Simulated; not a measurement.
# HfSi2Te2, PBE: a self-consistent calculation at fixed positions

Program: an electronic-structure code (development build), plane waves with its own PAW datasets. The cell is a crystal's, with a point defect. It was generated, and needn't be a real material.

## Input

Lengths are in Å, energies in eV and positions fractional. Keys for the starting density, mixing and convergence are left out.

```yaml
crystal:
  lattice:
    - [3.645529, 0.044366, 0.018532]
    - [0.044366, 3.748236, -0.079416]
    - [0.049134, -0.210551, 9.371644]
  atoms:
    - { symbol: Hf, position: [0.492185, 0.996153, 0.783309] }
    - { symbol: Si, position: [0.99687, 0.986257, 0.003872] }
    - { symbol: Si, position: [0.483224, 0.461712, 0.986657] }
    - { symbol: Te, position: [0.984868, 0.451866, 0.651575] }
    - { symbol: Te, position: [0.457313, 0.996692, 0.364388] }
kpoints:
  mp_grid: { grid: [5, 5, 2], shift: [0.5, 0.0, 0.5] }
magnetization:
  spin_polarized: false
scf:
  occupations: { method: fermi_dirac }
  lower_state_search: "off"
hamiltonian:
  pseudopotentials: { kind: paw }
  xc: pbe
basis:
  ecutwfc: 420
```

## Result

- Free energy: -30952.5541 eV per cell, -6190.5108 eV per atom (its zero depends on the PAW datasets)
- Energy extrapolated to zero smearing: -30952.4920 eV per cell
- Valence electrons: 66
- k-points at the start of the run: 25
- Spin: not polarised

Electrons near each atom are the smooth valence density's integral over a sphere (radii in Å: Hf 1.40, Si 1.40, Te 1.40). The spheres may overlap, only waves up to 11 Å⁻¹ are summed, and the values aren't ionic charges.

| Atom | Electrons |
|---|---|
| Hf 1 | 24.14 |
| Si 2 | 3.25 |
| Si 3 | 3.33 |
| Te 4 | 14.23 |
| Te 5 | 13.79 |

Long-wave Fourier components of the smooth valence density, as its integral over the cell times exp(-iG·r), in electrons:

| h k l | d, Å | Re | Im |
|---|---|---|---|
| 0 0 1 | 9.365 | -6.40 | 25.3 |
| 0 0 2 | 4.682 | -20.8 | 9.70 |
| 0 1 0 | 3.745 | 20.1 | -2.93 |
| 1 0 0 | 3.645 | -19.0 | -2.94 |
| 0 1 -1 | 3.531 | 0.64 | -0.78 |
| 0 1 1 | 3.426 | 5.29 | 3.84 |
| 1 0 1 | 3.409 | -5.29 | -1.65 |
| 1 0 -1 | 3.384 | -1.38 | 3.46 |
| 0 0 3 | 3.122 | 8.95 | -16.7 |
| 0 1 -2 | 2.989 | -11.1 | -24.1 |
| 1 0 2 | 2.892 | 17.2 | -23.6 |
| 0 1 2 | 2.864 | -16.4 | 24.0 |
| 1 0 -2 | 2.861 | 9.99 | 24.8 |
| 1 1 0 | 2.644 | -30.1 | -6.40 |

This state isn't known to be the ground state.
